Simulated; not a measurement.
# FeSnAg2Se4, PBEsol: a self-consistent calculation at fixed positions

Program: an electronic-structure code (development build), plane waves with its own PAW datasets. The cell is a known structure type with other elements put in, at an estimated volume. It was generated, and needn't be a real material.

## Input

Lengths are in Å, energies in eV and positions fractional. Keys for the starting density, mixing and convergence are left out.

```yaml
crystal:
  lattice:
    - [0.0, 5.981366, 0.0]
    - [5.981366, 0.0, 0.0]
    - [2.990683, 2.990683, -5.710433]
  atoms:
    - { symbol: Fe, position: [0.0, 0.0, 0.0] }
    - { symbol: Sn, position: [0.5, 0.5, 0.0] }
    - { symbol: Ag, position: [0.25, 0.75, 0.5] }
    - { symbol: Ag, position: [0.75, 0.25, 0.5] }
    - { symbol: Se, position: [0.377, 0.377, 0.736] }
    - { symbol: Se, position: [0.623, 0.113, 0.264] }
    - { symbol: Se, position: [0.887, 0.887, 0.736] }
    - { symbol: Se, position: [0.113, 0.623, 0.264] }
kpoints:
  mp_grid: { grid: [4, 4, 3], shift: [0.0, 0.0, 0.5] }
magnetization:
  spin_polarized: false
scf:
  occupations: { method: fermi_dirac }
  lower_state_search: "off"
hamiltonian:
  pseudopotentials: { kind: paw }
  xc: pbesol
basis:
  ecutwfc: 420
```

## Result

- Free energy: -47139.1742 eV per cell, -5892.3968 eV per atom (its zero depends on the PAW datasets)
- Energy extrapolated to zero smearing: -47139.0034 eV per cell
- Valence electrons: 132
- k-points at the start of the run: 17
- Spin: not polarised

Electrons near each atom are the smooth valence density's integral over a sphere (radii in Å: Fe 1.40, Sn 1.40, Ag 1.40, Se 1.40). The spheres may overlap, only waves up to 11 Å⁻¹ are summed, and the values aren't ionic charges.

| Atom | Electrons |
|---|---|
| Fe 1 | 15.25 |
| Sn 2 | 12.24 |
| Ag 3 | 18.25 |
| Ag 4 | 18.25 |
| Se 5 | 15.09 |
| Se 6 | 15.09 |
| Se 7 | 15.09 |
| Se 8 | 15.09 |

Long-wave Fourier components of the smooth valence density, as its integral over the cell times exp(-iG·r), in electrons:

| h k l | d, Å | Re | Im |
|---|---|---|---|
| 0 0 1 | 5.710 | -12.5 | 0.00 |
| 0 1 0 | 5.299 | 4.02 | 0.00 |
| 0 1 1 | 5.299 | 4.02 | 0.00 |
| 1 0 0 | 5.299 | 4.02 | 0.00 |
| 1 0 1 | 5.299 | 4.02 | 0.00 |
| 1 1 1 | 4.229 | -7.04 | 0.00 |
| 1 -1 0 | 4.229 | -7.04 | 0.00 |
| 1 1 0 | 3.399 | 48.4 | 46.5 |
| 1 1 2 | 3.399 | 48.4 | -46.5 |
| 1 -1 1 | 3.399 | 48.4 | 46.5 |
| 1 -1 -1 | 3.399 | 48.4 | -46.5 |
| 0 1 2 | 3.212 | 2.16 | 0.00 |
| 0 1 -1 | 3.212 | 2.16 | 0.00 |
| 1 0 2 | 3.212 | 2.16 | 0.00 |

This state isn't known to be the ground state.
